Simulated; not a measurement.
# Zr4Se4, a composed functional: a self-consistent calculation at fixed positions

Program: an electronic-structure code (development build), plane waves with its own PAW datasets. The cell is disordered. It was generated, and needn't be a real material.

## Input

Lengths are in Å, energies in eV and positions fractional. Keys for the starting density, mixing and convergence are left out.

```yaml
crystal:
  lattice:
    - [5.854325, 0.889339, -0.11274]
    - [-0.320757, 5.686065, -0.264242]
    - [0.026995, -0.45549, 5.445323]
  atoms:
    - { symbol: Zr, position: [0.552331, 0.643022, 0.129139] }
    - { symbol: Zr, position: [0.342165, 0.402254, 0.547151] }
    - { symbol: Zr, position: [0.386933, 0.136781, 0.008646] }
    - { symbol: Zr, position: [0.831224, 0.538787, 0.605219] }
    - { symbol: Se, position: [0.092547, 0.716569, 0.258594] }
    - { symbol: Se, position: [0.945591, 0.347326, 0.047451] }
    - { symbol: Se, position: [0.862715, 0.932097, 0.959063] }
    - { symbol: Se, position: [0.76905, 0.020756, 0.455275] }
kpoints:
  mp_grid: { grid: [3, 3, 4], shift: [0.0, 0.0, 0.5] }
magnetization:
  spin_polarized: false
scf:
  occupations: { method: fermi_dirac }
  lower_state_search: "off"
hamiltonian:
  pseudopotentials: { kind: paw }
  xc: { exchange: r2scan, correlation: pbe }
basis:
  ecutwfc: 500
```

## Result

- Free energy: -38687.6027 eV per cell, -4835.9503 eV per atom (its zero depends on the PAW datasets)
- Energy extrapolated to zero smearing: -38687.4979 eV per cell
- Valence electrons: 112
- k-points at the start of the run: 18
- Spin: not polarised

Electrons near each atom are the smooth valence density's integral over a sphere (radii in Å: Zr 1.40, Se 1.40). The spheres may overlap, only waves up to 11 Å⁻¹ are summed, and the values aren't ionic charges.

| Atom | Electrons |
|---|---|
| Zr 1 | 10.04 |
| Zr 2 | 9.98 |
| Zr 3 | 9.95 |
| Zr 4 | 9.99 |
| Se 5 | 15.32 |
| Se 6 | 15.28 |
| Se 7 | 15.30 |
| Se 8 | 15.09 |

Long-wave Fourier components of the smooth valence density, as its integral over the cell times exp(-iG·r), in electrons:

| h k l | d, Å | Re | Im |
|---|---|---|---|
| 1 0 0 | 5.895 | 19.0 | 19.1 |
| 0 1 0 | 5.629 | -1.05 | 3.33 |
| 0 0 1 | 5.418 | 12.0 | -17.2 |
| 1 1 0 | 4.273 | -2.87 | 20.5 |
| 0 1 -1 | 4.179 | -5.71 | -3.80 |
| 1 0 -1 | 4.018 | 12.9 | 4.74 |
| 1 0 1 | 3.961 | 2.01 | -6.43 |
| 1 -1 0 | 3.895 | 3.75 | 8.25 |
| 0 1 1 | 3.676 | 16.4 | -1.69 |
| 1 1 -1 | 3.545 | -8.66 | -10.0 |
| 1 -1 1 | 3.288 | 2.25 | 9.41 |
| 1 1 1 | 3.192 | 0.37 | -23.6 |
| 1 -1 -1 | 3.051 | 0.07 | -10.9 |
| 2 0 0 | 2.948 | 0.93 | 22.3 |

This state isn't known to be the ground state.
